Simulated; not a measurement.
# Ir3Ho3Sn3, r2SCAN: a self-consistent calculation at fixed positions

Program: an electronic-structure code (development build), plane waves with its own PAW datasets. The cell is a known structure type with other elements put in, at an estimated volume. It was generated, and needn't be a real material.

## Input

Lengths are in Å, energies in eV and positions fractional. Keys for the starting density, mixing and convergence are left out.

```yaml
crystal:
  lattice:
    - [7.395188, 0.0, 0.0]
    - [-3.697594, 6.404424, 0.0]
    - [0.0, 0.0, 3.953803]
  atoms:
    - { symbol: Ir, position: [0.3333, 0.6667, 0.0] }
    - { symbol: Ir, position: [0.6667, 0.3333, 0.0] }
    - { symbol: Ho, position: [0.605, 0.0, 0.5] }
    - { symbol: Ho, position: [0.395, 0.395, 0.5] }
    - { symbol: Ho, position: [0.0, 0.605, 0.5] }
    - { symbol: Ir, position: [0.0, 0.0, 0.5] }
    - { symbol: Sn, position: [0.265, 0.0, 0.0] }
    - { symbol: Sn, position: [0.735, 0.735, 0.0] }
    - { symbol: Sn, position: [0.0, 0.265, 0.0] }
kpoints:
  mp_grid: { grid: [3, 3, 5], shift: [0.0, 0.0, 0.0] }
magnetization:
  spin_polarized: false
scf:
  occupations: { method: gaussian, width: 0.023 }
  lower_state_search: standard
hamiltonian:
  pseudopotentials: { kind: paw }
  xc: r2scan
basis:
  ecutwfc: 500
```

## Result

- Free energy: -87952.5985 eV per cell, -9772.5109 eV per atom (its zero depends on the PAW datasets)
- Energy extrapolated to zero smearing: -87952.5821 eV per cell
- Valence electrons: 156
- k-points at the start of the run: 23 (the crystal's symmetry wasn't imposed)
- Spin: not polarised

Electrons near each atom are the smooth valence density's integral over a sphere (radii in Å: Ir 1.40, Ho 1.40, Sn 1.40). The spheres may overlap, only waves up to 11 Å⁻¹ are summed, and the values aren't ionic charges.

| Atom | Electrons |
|---|---|
| Ir 1 | 16.07 |
| Ir 2 | 16.07 |
| Ho 3 | 18.98 |
| Ho 4 | 18.98 |
| Ho 5 | 18.98 |
| Ir 6 | 16.14 |
| Sn 7 | 12.45 |
| Sn 8 | 12.45 |
| Sn 9 | 12.45 |

Long-wave Fourier components of the smooth valence density, as its integral over the cell times exp(-iG·r), in electrons:

| h k l | d, Å | Re | Im |
|---|---|---|---|
| 0 1 0 | 6.404 | -0.94 | 0.00 |
| 1 0 0 | 6.404 | -0.94 | 0.00 |
| 1 -1 0 | 6.404 | -0.97 | 0.00 |
| 0 0 1 | 3.954 | -5.15 | 0.00 |
| 1 1 0 | 3.698 | 4.15 | 12.9 |
| 1 -2 0 | 3.698 | 4.17 | 12.9 |
| 2 -1 0 | 3.698 | 4.17 | -12.9 |
| 0 1 1 | 3.364 | -6.61 | 0.00 |
| 0 1 -1 | 3.364 | -6.61 | 0.00 |
| 1 0 1 | 3.364 | -6.61 | 0.00 |
| 1 0 -1 | 3.364 | -6.61 | 0.00 |
| 1 -1 1 | 3.364 | -6.62 | 0.00 |
| 1 -1 -1 | 3.364 | -6.62 | 0.00 |
| 0 2 0 | 3.202 | 12.8 | 0.01 |

This state isn't known to be the ground state.
